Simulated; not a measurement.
# PtGeSe4Li2, revPBE: a self-consistent calculation at fixed positions

Program: an electronic-structure code (development build), plane waves with its own PAW datasets. The cell is a known structure type with other elements put in, at an estimated volume. It was generated, and needn't be a real material.

## Input

Lengths are in Å, energies in eV and positions fractional. Keys for the starting density, mixing and convergence are left out.

```yaml
crystal:
  lattice:
    - [-3.241883, 3.241883, 3.812174]
    - [3.241883, -3.241883, 3.812174]
    - [3.241883, 3.241883, -3.812174]
  atoms:
    - { symbol: Pt, position: [0.0, 0.0, 0.0] }
    - { symbol: Ge, position: [0.5, 0.5, 0.0] }
    - { symbol: Se, position: [0.46722, 0.46722, 0.60724] }
    - { symbol: Se, position: [0.53278, 0.14002, 0.0] }
    - { symbol: Se, position: [0.85998, 0.85998, 0.39276] }
    - { symbol: Se, position: [0.14002, 0.53278, 0.0] }
    - { symbol: Li, position: [0.75, 0.25, 0.5] }
    - { symbol: Li, position: [0.25, 0.75, 0.5] }
kpoints:
  mp_grid: { grid: [4, 4, 4], shift: [0.5, 0.5, 0.5] }
magnetization:
  spin_polarized: false
scf:
  occupations: { method: fermi_dirac, width: 0.0119 }
  lower_state_search: "off"
hamiltonian:
  pseudopotentials: { kind: paw }
  xc: revpbe
basis:
  ecutwfc: 420
```

## Result

- Free energy: -39136.9746 eV per cell, -4892.1218 eV per atom (its zero depends on the PAW datasets)
- Energy extrapolated to zero smearing: -39136.9726 eV per cell
- Valence electrons: 102
- k-points at the start of the run: 11
- Spin: not polarised

Electrons near each atom are the smooth valence density's integral over a sphere (radii in Å: Pt 1.40, Ge 1.40, Se 1.40, Li 1.40). The spheres may overlap, only waves up to 11 Å⁻¹ are summed, and the values aren't ionic charges.

| Atom | Electrons |
|---|---|
| Pt 1 | 16.53 |
| Ge 2 | 13.91 |
| Se 3 | 15.17 |
| Se 4 | 15.17 |
| Se 5 | 15.17 |
| Se 6 | 15.17 |
| Li 7 | 3.02 |
| Li 8 | 3.02 |

Long-wave Fourier components of the smooth valence density, as its integral over the cell times exp(-iG·r), in electrons:

| h k l | d, Å | Re | Im |
|---|---|---|---|
| 0 1 0 | 4.939 | -6.39 | 0.00 |
| 0 1 -1 | 4.939 | -6.39 | 0.00 |
| 1 0 0 | 4.939 | -6.39 | 0.00 |
| 1 0 -1 | 4.939 | -6.39 | 0.00 |
| 0 0 1 | 4.585 | 27.1 | 0.00 |
| 1 -1 0 | 4.585 | 27.1 | 0.00 |
| 1 1 -1 | 3.812 | -3.65 | 0.00 |
| 1 -1 1 | 3.242 | -10.2 | 0.00 |
| 1 -1 -1 | 3.242 | -10.2 | 0.00 |
| 0 2 -1 | 2.931 | 21.7 | -33.9 |
| 1 1 0 | 2.931 | 21.7 | 33.9 |
| 1 1 -2 | 2.931 | 21.7 | 33.9 |
| 2 0 -1 | 2.931 | 21.7 | -33.9 |
| 0 1 1 | 2.710 | 6.16 | -20.6 |

This state isn't known to be the ground state.
